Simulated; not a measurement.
# Ge2Nb2Yb, PBE: a self-consistent calculation at fixed positions

Program: an electronic-structure code (development build), plane waves with its own PAW datasets. The cell is a known structure type with other elements put in, then strained and with its atoms displaced. It was generated, and needn't be a real material.

## Input

Lengths are in Å, energies in eV and positions fractional. Keys for the starting density, mixing and convergence are left out.

```yaml
crystal:
  lattice:
    - [-0.018156, 4.246598, 0.080268]
    - [4.199078, -0.018156, -0.041921]
    - [2.14718, 2.005619, -5.588262]
  atoms:
    - { symbol: Ge, position: [0.393411, 0.394067, 0.227597] }
    - { symbol: Ge, position: [0.576837, 0.607241, 0.782011] }
    - { symbol: Nb, position: [0.748168, 0.254318, 0.519589] }
    - { symbol: Nb, position: [0.252113, 0.743642, 0.493399] }
    - { symbol: Yb, position: [0.017463, 0.006417, 0.007098] }
kpoints:
  mp_grid: { grid: [5, 5, 3], shift: [0.0, 0.0, 0.0] }
magnetization:
  spin_polarized: false
scf:
  occupations: { method: fermi_dirac }
  lower_state_search: "off"
hamiltonian:
  pseudopotentials: { kind: paw }
  xc: pbe
basis:
  ecutwfc: 420
```

## Result

- Free energy: -31491.4001 eV per cell, -6298.2800 eV per atom (its zero depends on the PAW datasets)
- Energy extrapolated to zero smearing: -31491.3096 eV per cell
- Valence electrons: 78
- k-points at the start of the run: 38
- Spin: not polarised

Electrons near each atom are the smooth valence density's integral over a sphere (radii in Å: Ge 1.40, Nb 1.40, Yb 1.40). The spheres may overlap, only waves up to 11 Å⁻¹ are summed, and the values aren't ionic charges.

| Atom | Electrons |
|---|---|
| Ge 1 | 13.37 |
| Ge 2 | 13.40 |
| Nb 3 | 11.44 |
| Nb 4 | 11.46 |
| Yb 5 | 22.00 |

Long-wave Fourier components of the smooth valence density, as its integral over the cell times exp(-iG·r), in electrons:

| h k l | d, Å | Re | Im |
|---|---|---|---|
| 0 0 1 | 5.604 | 4.08 | -0.20 |
| 1 0 0 | 4.020 | -0.07 | -3.85 |
| 0 1 1 | 3.957 | 4.29 | -1.11 |
| 1 0 1 | 3.920 | 2.31 | -3.80 |
| 0 1 0 | 3.906 | 0.81 | -0.69 |
| 1 -1 0 | 2.997 | 22.1 | 0.85 |
| 1 1 1 | 2.973 | 21.8 | -1.56 |
| 1 0 -1 | 2.859 | 24.5 | -0.06 |
| 0 1 2 | 2.819 | 23.1 | -2.49 |
| 0 0 2 | 2.802 | 10.3 | -1.34 |
| 0 1 -1 | 2.764 | 23.9 | 0.27 |
| 1 0 2 | 2.753 | 28.2 | -2.84 |
| 1 -1 -1 | 2.689 | 31.8 | 0.61 |
| 1 1 0 | 2.640 | 32.2 | -1.69 |

This state isn't known to be the ground state.
